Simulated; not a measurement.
# Rh5B4La2, a composed functional: a self-consistent calculation at fixed positions

Program: an electronic-structure code (development build), plane waves with its own PAW datasets. The cell is disordered. It was generated, and needn't be a real material.

## Input

Lengths are in Å, energies in eV and positions fractional. Keys for the starting density, mixing and convergence are left out.

```yaml
crystal:
  lattice:
    - [5.582187, 0.177266, -0.339868]
    - [-0.760099, 5.499503, -0.863181]
    - [-0.151042, -0.502534, 5.889341]
  atoms:
    - { symbol: Rh, position: [0.747079, 0.497558, 0.238183] }
    - { symbol: Rh, position: [0.948867, 0.904194, 0.192702] }
    - { symbol: B, position: [0.756951, 0.408378, 0.865009] }
    - { symbol: B, position: [0.622002, 0.012474, 0.796188] }
    - { symbol: B, position: [0.32224, 0.000969, 0.124881] }
    - { symbol: B, position: [0.554307, 0.196787, 0.346878] }
    - { symbol: La, position: [0.978966, 0.75026, 0.69972] }
    - { symbol: La, position: [0.298695, 0.36344, 0.917687] }
    - { symbol: Rh, position: [0.491881, 0.832221, 0.422987] }
    - { symbol: Rh, position: [0.250553, 0.403167, 0.415213] }
    - { symbol: Rh, position: [0.887766, 0.201244, 0.5592] }
kpoints:
  mp_grid: { grid: [3, 4, 3], shift: [0.5, 0.5, 0.5] }
magnetization:
  spin_polarized: false
scf:
  occupations: { method: cold, width: 0.2293 }
  lower_state_search: "off"
hamiltonian:
  pseudopotentials: { kind: paw }
  xc: { exchange: r2scan, correlation: pbesol }
basis:
  ecutwfc: 500
```

## Result

- Free energy: -45291.8139 eV per cell, -4117.4376 eV per atom (its zero depends on the PAW datasets)
- Energy extrapolated to zero smearing: -45291.8172 eV per cell
- Valence electrons: 119
- k-points at the start of the run: 18
- Spin: not polarised

Electrons near each atom are the smooth valence density's integral over a sphere (radii in Å: Rh 1.40, B 1.15, La 1.40). The spheres may overlap, only waves up to 11 Å⁻¹ are summed, and the values aren't ionic charges.

| Atom | Electrons |
|---|---|
| Rh 1 | 16.49 |
| Rh 2 | 16.27 |
| B 3 | 2.72 |
| B 4 | 2.44 |
| B 5 | 2.68 |
| B 6 | 2.96 |
| La 7 | 8.44 |
| La 8 | 8.36 |
| Rh 9 | 16.37 |
| Rh 10 | 16.41 |
| Rh 11 | 16.68 |

Long-wave Fourier components of the smooth valence density, as its integral over the cell times exp(-iG·r), in electrons:

| h k l | d, Å | Re | Im |
|---|---|---|---|
| 0 0 1 | 5.713 | -26.3 | -25.7 |
| 1 0 0 | 5.534 | 10.7 | 9.69 |
| 0 1 0 | 5.425 | -4.52 | -3.34 |
| 0 1 -1 | 4.521 | -9.29 | 1.25 |
| 1 0 -1 | 4.223 | -2.22 | -3.00 |
| 1 -1 0 | 4.127 | 9.86 | 9.78 |
| 1 0 1 | 3.765 | 8.51 | 5.02 |
| 1 1 0 | 3.662 | 1.15 | -0.07 |
| 0 1 1 | 3.529 | 8.42 | 8.65 |
| 1 -1 1 | 3.516 | 3.32 | -38.4 |
| 1 1 -1 | 3.486 | 8.66 | 8.35 |
| 1 -1 -1 | 3.197 | 17.8 | -15.9 |
| 0 0 2 | 2.856 | -2.12 | 4.74 |
| 0 1 -2 | 2.827 | 1.55 | -0.43 |

This state isn't known to be the ground state.
